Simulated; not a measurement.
# CaF6Ti, r2SCAN +U: a self-consistent calculation at fixed positions

Program: an electronic-structure code (development build), plane waves with its own PAW datasets. The cell matches entry 1533036 of the Crystallography Open Database, at 1.009 times its volume per atom.

## Input

Lengths are in Å, energies in eV and positions fractional. Keys for the starting density, mixing and convergence are left out.

```yaml
crystal:
  lattice:
    - [2.89371749, 1.67068436, 4.72541909]
    - [-2.89371749, 1.67068436, 4.72541909]
    - [0.0, -3.34137874, 4.72541909]
  atoms:
    - { symbol: Ca, position: [0.5, 0.5, 0.5] }
    - { symbol: F, position: [0.234, 0.724, 0.234] }
    - { symbol: F, position: [0.234, 0.234, 0.724] }
    - { symbol: F, position: [0.724, 0.234, 0.234] }
    - { symbol: F, position: [0.766, 0.276, 0.766] }
    - { symbol: F, position: [0.276, 0.766, 0.766] }
    - { symbol: F, position: [0.766, 0.766, 0.276] }
    - { symbol: Ti, position: [0.0, 0.0, 0.0] }
kpoints:
  mp_grid: { grid: [4, 4, 4], shift: [0.0, 0.0, 0.0] }
magnetization:
  spin_polarized: false
scf:
  occupations: { method: fermi_dirac, width: 0.0106 }
hamiltonian:
  pseudopotentials: { kind: paw }
  xc: r2scan
  hubbard:
    projectors: all-electron-ortho-atomic
    sites: [{ species: Ti, l: d, u_eff: 3.92 }]
basis:
  ecutwfc: 500
```

## Result

- Free energy: -9194.5336 eV per cell, -1149.3167 eV per atom (its zero depends on the PAW datasets)
- Energy extrapolated to zero smearing: -9194.5336 eV per cell
- Valence electrons: 64
- k-points at the start of the run: 13
- Spin: not polarised

Electrons near each atom are the smooth valence density's integral over a sphere (radii in Å: Ca 1.40, F 0.96, Ti 1.40). The spheres may overlap, only waves up to 11 Å⁻¹ are summed, and the values aren't ionic charges.

| Atom | Electrons |
|---|---|
| Ca 1 | 8.68 |
| F 2 | 6.76 |
| F 3 | 6.76 |
| F 4 | 6.76 |
| F 5 | 6.76 |
| F 6 | 6.76 |
| F 7 | 6.76 |
| Ti 8 | 11.57 |

Eigenvalues of the Hubbard occupation matrices (for one spin):

- Ti 8 3d: 0.12 0.13 0.13 0.25 0.25

Long-wave Fourier components of the smooth valence density, as the integral over the cell of the density times exp(-iG·r), in electrons:

| h k l | d, Å | Re | Im |
|---|---|---|---|
| 0 0 1 | 4.725 | 2.02 | 0.00 |
| 1 0 0 | 4.725 | 2.02 | 0.00 |
| 0 1 0 | 4.725 | 2.02 | 0.00 |
| 1 1 1 | 4.725 | 15.5 | 0.00 |
| 1 0 1 | 4.092 | 27.1 | 0.00 |
| 0 1 1 | 4.092 | 27.1 | 0.00 |
| 1 1 0 | 4.092 | 27.1 | 0.00 |
| 0 1 -1 | 2.894 | 1.37 | 0.00 |
| 1 0 -1 | 2.894 | 1.37 | 0.00 |
| 1 -1 0 | 2.894 | 1.37 | 0.00 |
| 1 1 2 | 2.894 | 2.25 | 0.00 |
| 2 1 1 | 2.894 | 2.25 | 0.00 |
| 1 2 1 | 2.894 | 2.25 | 0.00 |
| 1 1 -1 | 2.468 | -2.38 | 0.00 |

This state isn't known to be the ground state.
